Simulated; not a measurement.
# Ce2Ni4, r2SCAN: a self-consistent calculation at fixed positions

Program: an electronic-structure code (development build), plane waves with its own PAW datasets. The cell is a slab in vacuum. It was generated, and needn't be a real material.

## Input

Lengths are in Å, energies in eV and positions fractional. Keys for the starting density, mixing and convergence are left out.

```yaml
crystal:
  lattice:
    - [5.245957, 0.0, 0.0]
    - [2.546073, -8.68287, 0.0]
    - [0.0, 0.0, 18.34038169]
  atoms:
    - { symbol: Ce, position: [0.128484, 0.197748, 0.49133487], spin: 1.0 }
    - { symbol: Ce, position: [0.29837, 0.834271, 0.46345819], spin: 1.0 }
    - { symbol: Ni, position: [0.711927, 0.522801, 0.47438252], spin: 2.0 }
    - { symbol: Ni, position: [0.2061, 0.518395, 0.47627904], spin: 2.0 }
    - { symbol: Ni, position: [0.850385, 0.743679, 0.53654182], spin: 2.0 }
    - { symbol: Ni, position: [0.711075, 0.01732, 0.47461578], spin: 2.0 }
kpoints:
  mp_grid: { grid: [4, 2, 1], shift: [0.5, 0.0, 0.0] }
magnetization:
  spin_polarized: true
scf:
  occupations: { method: fermi_dirac }
hamiltonian:
  pseudopotentials: { kind: paw }
  xc: r2scan
efield:
  axis: 3
  dipole_correction: true
  amplitude: -0.044
basis:
  ecutwfc: 500
```

## Result

- Free energy: -36552.2972 eV per cell, -6092.0495 eV per atom (its zero depends on the PAW datasets)
- Energy extrapolated to zero smearing: -36552.1904 eV per cell
- Valence electrons: 96
- k-points at the start of the run: 4
- Spin: collinear
- Total spin moment of the cell: about 5.3 μB

Electrons near each atom are the smooth valence density's integral over a sphere (radii in Å: Ce 1.40, Ni 1.38). The spheres may overlap, only waves up to 11 Å⁻¹ are summed, and the values aren't ionic charges. The spin moments are the program's own, from other spheres that don't overlap.

| Atom | Electrons | Spin moment, μB |
|---|---|---|
| Ce 1 | 9.33 | 1.36 |
| Ce 2 | 9.34 | 1.19 |
| Ni 3 | 17.21 | 0.77 |
| Ni 4 | 17.22 | 0.69 |
| Ni 5 | 17.20 | 0.84 |
| Ni 6 | 17.27 | -0.34 |

Long-wave Fourier components of the smooth valence density, as its integral over the cell times exp(-iG·r), in electrons:

| h k l | d, Å | Re | Im |
|---|---|---|---|
| 0 0 1 | 18.340 | -93.2 | -7.55 |
| 0 0 2 | 9.170 | 85.5 | 14.2 |
| 0 1 0 | 8.683 | -9.30 | 19.1 |
| 0 1 1 | 7.848 | 7.10 | -17.2 |
| 0 1 -1 | 7.848 | 11.5 | -19.3 |
| 0 1 2 | 6.305 | -4.95 | 13.7 |
| 0 1 -2 | 6.305 | -13.4 | 18.2 |
| 0 0 3 | 6.114 | -74.0 | -19.5 |
| 1 0 0 | 5.034 | 9.18 | 15.6 |
| 1 1 0 | 5.009 | -14.8 | 12.1 |
| 0 1 3 | 4.999 | 2.88 | -9.08 |
| 0 1 -3 | 4.999 | 14.9 | -16.0 |
| 1 0 1 | 4.854 | -11.1 | -12.3 |
| 1 0 -1 | 4.854 | -6.74 | -18.2 |

A later search on this cell and these settings reached a state 14 meV per atom lower, so the state above isn't the ground state. An open f shell has many self-consistent states, and a run often ends in a higher one.
